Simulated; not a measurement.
# Ru2BaIn9, PBE: a self-consistent calculation at fixed positions

Program: an electronic-structure code (development build), plane waves with its own PAW datasets. The cell is a known structure type with other elements put in, then strained and with its atoms displaced. It was generated, and needn't be a real material.

## Input

Lengths are in Å, energies in eV and positions fractional. Keys for the starting density, mixing and convergence are left out.

```yaml
crystal:
  lattice:
    - [4.507205, 7.87861, -0.030767]
    - [-4.597447, 7.930711, -0.084711]
    - [0.026011, -0.032148, 4.386352]
  atoms:
    - { symbol: Ru, position: [0.682049, 0.681385, 0.044798] }
    - { symbol: Ru, position: [0.320296, 0.315334, 0.054971] }
    - { symbol: Ba, position: [0.998887, 0.006699, 0.995942] }
    - { symbol: In, position: [0.414936, 0.789561, 0.505713] }
    - { symbol: In, position: [0.237644, 0.225349, 0.538999] }
    - { symbol: In, position: [0.817915, 0.405897, 0.535126] }
    - { symbol: In, position: [0.601372, 0.198289, 0.468558] }
    - { symbol: In, position: [0.77569, 0.817117, 0.485779] }
    - { symbol: In, position: [0.226941, 0.551238, 0.443303] }
    - { symbol: In, position: [0.008179, 0.499385, 0.934826] }
    - { symbol: In, position: [0.494703, 0.519572, 0.033205] }
    - { symbol: In, position: [0.508777, 0.997136, 0.027615] }
kpoints:
  mp_grid: { grid: [3, 3, 4], shift: [0.0, 0.5, 0.5] }
magnetization:
  spin_polarized: false
scf:
  occupations: { method: fermi_dirac }
  lower_state_search: "off"
hamiltonian:
  pseudopotentials: { kind: paw }
  xc: pbe
basis:
  ecutwfc: 420
```

## Result

- Free energy: -68087.6758 eV per cell, -5673.9730 eV per atom (its zero depends on the PAW datasets)
- Energy extrapolated to zero smearing: -68087.5786 eV per cell
- Valence electrons: 159
- k-points at the start of the run: 18
- Spin: not polarised

Electrons near each atom are the smooth valence density's integral over a sphere (radii in Å: Ru 1.40, Ba 1.40, In 1.40). The spheres may overlap, only waves up to 11 Å⁻¹ are summed, and the values aren't ionic charges.

| Atom | Electrons |
|---|---|
| Ru 1 | 15.16 |
| Ru 2 | 15.41 |
| Ba 3 | 7.31 |
| In 4 | 11.40 |
| In 5 | 11.63 |
| In 6 | 11.40 |
| In 7 | 11.43 |
| In 8 | 11.49 |
| In 9 | 11.54 |
| In 10 | 11.66 |
| In 11 | 11.44 |
| In 12 | 11.69 |

Long-wave Fourier components of the smooth valence density, as its integral over the cell times exp(-iG·r), in electrons:

| h k l | d, Å | Re | Im |
|---|---|---|---|
| 0 1 0 | 7.928 | -23.4 | -2.34 |
| 1 1 0 | 7.904 | -33.6 | 3.25 |
| 1 0 0 | 7.851 | -26.3 | -0.23 |
| 1 2 0 | 4.583 | 16.7 | 4.63 |
| 1 -1 0 | 4.552 | 12.8 | 9.49 |
| 2 1 0 | 4.538 | 14.8 | 0.64 |
| 0 0 1 | 4.386 | 0.26 | -8.78 |
| 0 2 0 | 3.964 | -3.12 | 3.34 |
| 2 2 0 | 3.952 | 8.42 | -7.32 |
| 2 0 0 | 3.925 | -8.60 | 4.05 |
| 0 1 -1 | 3.866 | -9.86 | 2.77 |
| 1 1 -1 | 3.859 | -18.8 | -1.68 |
| 1 0 1 | 3.833 | -7.30 | 11.4 |
| 1 0 -1 | 3.824 | -5.02 | -12.2 |

This state isn't known to be the ground state.
